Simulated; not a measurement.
# Os2Si2La, RPBE +U: a self-consistent calculation at fixed positions

Program: an electronic-structure code (development build), plane waves with its own PAW datasets. The cell is strained, with displaced atoms. It was generated, and needn't be a real material.

## Input

Lengths are in Å, energies in eV and positions fractional. Keys for the starting density, mixing and convergence are left out.

```yaml
crystal:
  lattice:
    - [-0.180134, 4.338374, -0.016198]
    - [4.427126, -0.180134, -0.090633]
    - [2.232062, 2.098522, -5.019236]
  atoms:
    - { symbol: Os, position: [0.742521, 0.257485, 0.509594] }
    - { symbol: Os, position: [0.209388, 0.73643, 0.525954] }
    - { symbol: Si, position: [0.390718, 0.383086, 0.230422] }
    - { symbol: Si, position: [0.618432, 0.634336, 0.744738] }
    - { symbol: La, position: [0.009738, 0.993315, 0.005826] }
kpoints:
  mp_grid: { grid: [5, 5, 4], shift: [0.0, 0.5, 0.0] }
magnetization:
  spin_polarized: false
scf:
  occupations: { method: fermi_dirac }
  lower_state_search: "off"
hamiltonian:
  pseudopotentials: { kind: paw }
  xc: rpbe
  hubbard:
    projectors: all-electron-ortho-atomic
    sites: [{ species: La, l: d, u_eff: 1.9 }]
basis:
  ecutwfc: 420
```

## Result

- Free energy: -30333.7933 eV per cell, -6066.7587 eV per atom (its zero depends on the PAW datasets)
- Energy extrapolated to zero smearing: -30333.7328 eV per cell
- Valence electrons: 51
- k-points at the start of the run: 51
- Spin: not polarised

Electrons near each atom are the smooth valence density's integral over a sphere (radii in Å: Os 1.40, Si 1.40, La 1.40). The spheres may overlap, only waves up to 11 Å⁻¹ are summed, and the values aren't ionic charges.

| Atom | Electrons |
|---|---|
| Os 1 | 14.83 |
| Os 2 | 14.86 |
| Si 3 | 3.56 |
| Si 4 | 3.92 |
| La 5 | 8.20 |

Eigenvalues of the Hubbard occupation matrices (for one spin):

- La 5 5d: 0.14 0.18 0.19 0.27 0.28

Long-wave Fourier components of the smooth valence density, as its integral over the cell times exp(-iG·r), in electrons:

| h k l | d, Å | Re | Im |
|---|---|---|---|
| 0 0 1 | 4.962 | -18.1 | 2.65 |
| 0 1 1 | 4.098 | 3.41 | -0.07 |
| 1 0 1 | 3.982 | 2.01 | -0.77 |
| 0 1 0 | 3.970 | 1.64 | 0.38 |
| 1 0 0 | 3.952 | 5.32 | 0.08 |
| 1 -1 0 | 3.225 | -12.3 | -3.01 |
| 1 1 1 | 2.970 | -11.8 | -1.30 |
| 1 -1 -1 | 2.734 | 19.4 | 3.72 |
| 0 1 2 | 2.703 | 4.82 | -0.14 |
| 1 -1 1 | 2.675 | 19.1 | -0.10 |
| 1 0 2 | 2.641 | 4.06 | -0.31 |
| 1 0 -1 | 2.615 | 1.51 | -0.79 |
| 0 1 -1 | 2.594 | 5.62 | 0.36 |
| 1 1 2 | 2.590 | 18.2 | -1.06 |

This state isn't known to be the ground state.
